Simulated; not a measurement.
# Li4Pb6Ga6, a composed functional: a self-consistent calculation at fixed positions

Program: an electronic-structure code (development build), plane waves with its own PAW datasets. The cell is a known structure type with other elements put in, then strained and with its atoms displaced. It was generated, and needn't be a real material.

## Input

Lengths are in Å, energies in eV and positions fractional. Keys for the starting density, mixing and convergence are left out.

```yaml
crystal:
  lattice:
    - [4.158971, 7.215911, -0.014638]
    - [-4.202252, 7.240899, 0.027027]
    - [-0.028804, 0.004945, 5.769078]
  atoms:
    - { symbol: Li, position: [0.327278, 0.343443, 0.991214] }
    - { symbol: Li, position: [0.66002, 0.676283, 0.493733] }
    - { symbol: Li, position: [0.666879, 0.661967, 0.977123] }
    - { symbol: Li, position: [0.349487, 0.321698, 0.504235] }
    - { symbol: Pb, position: [0.256495, 0.762383, 0.252964] }
    - { symbol: Pb, position: [0.258473, 0.984085, 0.762116] }
    - { symbol: Pb, position: [0.020735, 0.233605, 0.238476] }
    - { symbol: Pb, position: [0.746917, 0.260658, 0.734679] }
    - { symbol: Pb, position: [0.759872, 0.008242, 0.25173] }
    - { symbol: Pb, position: [0.997763, 0.753524, 0.772289] }
    - { symbol: Ga, position: [0.628451, 0.375695, 0.247899] }
    - { symbol: Ga, position: [0.611458, 0.004547, 0.765421] }
    - { symbol: Ga, position: [0.020432, 0.61241, 0.258412] }
    - { symbol: Ga, position: [0.394726, 0.597548, 0.754557] }
    - { symbol: Ga, position: [0.388036, 0.995878, 0.252498] }
    - { symbol: Ga, position: [0.981967, 0.403247, 0.758092] }
kpoints:
  mp_grid: { grid: [3, 3, 3], shift: [0.0, 0.5, 0.5] }
magnetization:
  spin_polarized: false
scf:
  occupations: { method: methfessel_paxton, width: 0.0646 }
  lower_state_search: "off"
hamiltonian:
  pseudopotentials: { kind: paw }
  xc: { exchange: { b88: 0.45, pbe: 0.55 }, correlation: lyp }
basis:
  ecutwfc: 420
```

## Result

- Free energy: -95006.8129 eV per cell, -5937.9258 eV per atom (its zero depends on the PAW datasets)
- Energy extrapolated to zero smearing: -95006.8121 eV per cell
- Valence electrons: 174
- k-points at the start of the run: 14
- Spin: not polarised

Electrons near each atom are the smooth valence density's integral over a sphere (radii in Å: Li 1.40, Pb 1.40, Ga 1.40). The spheres may overlap, only waves up to 11 Å⁻¹ are summed, and the values aren't ionic charges.

| Atom | Electrons |
|---|---|
| Li 1 | 2.56 |
| Li 2 | 2.56 |
| Li 3 | 2.58 |
| Li 4 | 2.54 |
| Pb 5 | 12.13 |
| Pb 6 | 12.09 |
| Pb 7 | 12.11 |
| Pb 8 | 12.11 |
| Pb 9 | 12.10 |
| Pb 10 | 12.08 |
| Ga 11 | 11.98 |
| Ga 12 | 11.94 |
| Ga 13 | 11.92 |
| Ga 14 | 11.97 |
| Ga 15 | 12.01 |
| Ga 16 | 11.93 |

Long-wave Fourier components of the smooth valence density, as its integral over the cell times exp(-iG·r), in electrons:

| h k l | d, Å | Re | Im |
|---|---|---|---|
| 0 1 0 | 7.256 | 7.65 | 0.03 |
| 1 1 0 | 7.228 | 10.1 | -0.80 |
| 1 0 0 | 7.219 | 6.05 | -0.29 |
| 0 0 1 | 5.769 | 3.23 | 0.26 |
| 0 1 1 | 4.537 | -0.69 | -3.53 |
| 1 0 -1 | 4.524 | 5.12 | 1.12 |
| 1 1 1 | 4.513 | -2.00 | -1.49 |
| 1 1 -1 | 4.505 | -0.59 | 1.22 |
| 0 1 -1 | 4.495 | 2.48 | 5.45 |
| 1 0 1 | 4.490 | -2.15 | -3.24 |
| 1 2 0 | 4.186 | -36.3 | -2.61 |
| 1 -1 0 | 4.180 | -41.5 | -2.61 |
| 2 1 0 | 4.164 | -39.0 | 3.67 |
| 0 2 0 | 3.628 | 6.66 | 2.05 |

This state isn't known to be the ground state.
